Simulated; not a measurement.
# Te4Pt4Br4, BLYP with spin-orbit coupling: a self-consistent calculation at fixed positions

Program: an electronic-structure code (development build), plane waves with its own PAW datasets. The cell is a known structure type with other elements put in, then strained and with its atoms displaced. It was generated, and needn't be a real material.

## Input

Lengths are in Å, energies in eV and positions fractional. Keys for the starting density, mixing and convergence are left out.

```yaml
crystal:
  lattice:
    - [6.77661, -0.020324, 0.007795]
    - [-0.020952, 7.134141, -0.028297]
    - [3.21952, -0.037242, 6.940419]
  atoms:
    - { symbol: Te, position: [0.774559, 0.140543, 0.453058] }
    - { symbol: Te, position: [0.744302, 0.617522, 0.056217] }
    - { symbol: Te, position: [0.230078, 0.858288, 0.561128] }
    - { symbol: Te, position: [0.256414, 0.363997, 0.953825] }
    - { symbol: Pt, position: [0.855403, 0.286358, 0.098835] }
    - { symbol: Pt, position: [0.64672, 0.793922, 0.388812] }
    - { symbol: Pt, position: [0.151302, 0.706836, 0.876302] }
    - { symbol: Pt, position: [0.352459, 0.193154, 0.63466] }
    - { symbol: Br, position: [0.755492, 0.091436, 0.918167] }
    - { symbol: Br, position: [0.74543, 0.608573, 0.579514] }
    - { symbol: Br, position: [0.270079, 0.906655, 0.06114] }
    - { symbol: Br, position: [0.25285, 0.394981, 0.425269] }
kpoints:
  mp_grid: { grid: [3, 3, 3], shift: [0.5, 0.0, 0.0] }
magnetization:
  noncollinear: true
  spin_orbit: true
scf:
  occupations: { method: methfessel_paxton, width: 0.2922 }
hamiltonian:
  pseudopotentials: { kind: paw_fr }
  xc: blyp
basis:
  ecutwfc: 420
```

## Result

- Free energy: -89516.0809 eV per cell, -7459.6734 eV per atom (its zero depends on the PAW datasets)
- Energy extrapolated to zero smearing: -89516.0745 eV per cell
- Valence electrons: 164
- k-points at the start of the run: 14
- Spin: spinor wavefunctions, with every site's spin moment under 0.01 μB

Electrons near each atom are the smooth valence density's integral over a sphere (radii in Å: Te 1.40, Pt 1.40, Br 1.40). The spheres may overlap, only waves up to 11 Å⁻¹ are summed, and the values aren't ionic charges.

| Atom | Electrons |
|---|---|
| Te 1 | 14.04 |
| Te 2 | 14.14 |
| Te 3 | 14.16 |
| Te 4 | 14.16 |
| Pt 5 | 17.18 |
| Pt 6 | 17.06 |
| Pt 7 | 17.10 |
| Pt 8 | 17.00 |
| Br 9 | 6.27 |
| Br 10 | 6.22 |
| Br 11 | 6.15 |
| Br 12 | 6.08 |

Long-wave Fourier components of the smooth valence density, as its integral over the cell times exp(-iG·r), in electrons:

| h k l | d, Å | Re | Im |
|---|---|---|---|
| 0 1 0 | 7.134 | 0.82 | -0.69 |
| 0 0 1 | 6.936 | 1.88 | 4.83 |
| 1 0 0 | 6.144 | 1.86 | -0.51 |
| 1 0 1 | 6.033 | 64.1 | -0.92 |
| 0 1 -1 | 4.993 | -29.1 | -6.39 |
| 0 1 1 | 4.954 | -29.6 | -1.56 |
| 1 -1 0 | 4.660 | -8.13 | 0.29 |
| 1 1 0 | 4.651 | -5.88 | -2.67 |
| 1 -1 1 | 4.627 | 14.9 | -3.35 |
| 1 1 1 | 4.586 | -15.5 | -0.36 |
| 1 0 -1 | 3.861 | -15.9 | -1.02 |
| 1 0 2 | 3.779 | 3.32 | 6.03 |
| 0 2 0 | 3.567 | -41.8 | -2.60 |
| 0 0 2 | 3.468 | 46.0 | -1.46 |

This state isn't known to be the ground state.
